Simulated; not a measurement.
# LiZn3F12K4, r2SCAN: a self-consistent calculation at fixed positions

Program: an electronic-structure code (development build), plane waves with its own PAW datasets. The cell is a crystal's, with a point defect. It was generated, and needn't be a real material.

## Input

Lengths are in Å, energies in eV and positions fractional. Keys for the starting density, mixing and convergence are left out.

```yaml
crystal:
  lattice:
    - [4.07347596, 4.07347596, 0.0]
    - [-4.07347596, 4.07347596, 0.0]
    - [0.0, 0.0, 8.14695191]
  atoms:
    - { symbol: Li, position: [0.0, 0.0, 0.0] }
    - { symbol: Zn, position: [0.0, 0.0, 0.5] }
    - { symbol: Zn, position: [0.5, 0.5, 0.0] }
    - { symbol: Zn, position: [0.5, 0.5, 0.5] }
    - { symbol: F, position: [0.253547868, 0.746452132, 0.0], spin: 0.1667 }
    - { symbol: F, position: [0.25, 0.75, 0.5] }
    - { symbol: F, position: [0.746452132, 0.253547868, 0.0], spin: 0.1667 }
    - { symbol: F, position: [0.75, 0.25, 0.5] }
    - { symbol: F, position: [0.253547868, 0.253547868, 0.0], spin: 0.1667 }
    - { symbol: F, position: [0.25, 0.25, 0.5] }
    - { symbol: F, position: [0.746452132, 0.746452132, 0.0], spin: 0.1667 }
    - { symbol: F, position: [0.75, 0.75, 0.5] }
    - { symbol: F, position: [0.0, 0.0, 0.253547868], spin: 0.1667 }
    - { symbol: F, position: [0.0, 0.0, 0.746452132], spin: 0.1667 }
    - { symbol: F, position: [0.5, 0.5, 0.25] }
    - { symbol: F, position: [0.5, 0.5, 0.75] }
    - { symbol: K, position: [0.5, 0.0, 0.25] }
    - { symbol: K, position: [0.5, 0.0, 0.75] }
    - { symbol: K, position: [0.0, 0.5, 0.25] }
    - { symbol: K, position: [0.0, 0.5, 0.75] }
kpoints:
  mp_grid: { grid: [3, 3, 3], shift: [0.5, 0.5, 0.0] }
magnetization:
  spin_polarized: true
scf:
  occupations: { method: fermi_dirac, width: 0.0131 }
hamiltonian:
  pseudopotentials: { kind: paw }
  xc: r2scan
basis:
  ecutwfc: 500
```

## Result

- Free energy: -26089.4918 eV per cell, -1304.4746 eV per atom (its zero depends on the PAW datasets)
- Energy extrapolated to zero smearing: -26089.4892 eV per cell
- Valence electrons: 159
- k-points at the start of the run: 6
- Spin: collinear
- Total spin moment of the cell: about 1.0 μB

Electrons near each atom are the smooth valence density's integral over a sphere (radii in Å: Li 1.40, Zn 1.40, F 0.96, K 1.40). The spheres may overlap, only waves up to 11 Å⁻¹ are summed, and the values aren't ionic charges. The spin moments are the program's own, from other spheres that don't overlap.

| Atom | Electrons | Spin moment, μB |
|---|---|---|
| Li 1 | 3.15 | 0.00 |
| Zn 2 | 11.55 | 0.09 |
| Zn 3 | 11.59 | 0.15 |
| Zn 4 | 11.47 | 0.05 |
| F 5 | 6.70 | 0.11 |
| F 6 | 6.75 | 0.03 |
| F 7 | 6.70 | 0.11 |
| F 8 | 6.75 | 0.03 |
| F 9 | 6.70 | 0.11 |
| F 10 | 6.75 | 0.03 |
| F 11 | 6.70 | 0.11 |
| F 12 | 6.75 | 0.03 |
| F 13 | 6.71 | 0.07 |
| F 14 | 6.71 | 0.07 |
| F 15 | 6.75 | 0.03 |
| F 16 | 6.75 | 0.03 |
| K 17 | 7.84 | 0.00 |
| K 18 | 7.84 | 0.00 |
| K 19 | 7.84 | 0.00 |
| K 20 | 7.84 | 0.00 |

Long-wave Fourier components of the smooth valence density, as its integral over the cell times exp(-iG·r), in electrons:

| h k l | d, Å | Re | Im |
|---|---|---|---|
| 0 0 1 | 8.147 | -8.70 | 0.00 |
| 0 1 0 | 5.761 | -8.55 | 0.00 |
| 1 0 0 | 5.761 | -8.55 | 0.00 |
| 0 1 1 | 4.704 | -8.51 | 0.00 |
| 0 1 -1 | 4.704 | -8.51 | 0.00 |
| 1 0 1 | 4.704 | -8.51 | 0.00 |
| 1 0 -1 | 4.704 | -8.51 | 0.00 |
| 1 1 0 | 4.074 | 30.2 | 0.00 |
| 1 -1 0 | 4.074 | 30.2 | 0.00 |
| 0 0 2 | 4.074 | 30.1 | 0.00 |
| 1 1 1 | 3.643 | -7.38 | 0.00 |
| 1 1 -1 | 3.643 | -7.38 | 0.00 |
| 1 -1 1 | 3.643 | -7.38 | 0.00 |
| 1 -1 -1 | 3.643 | -7.38 | 0.00 |

This state isn't known to be the ground state.
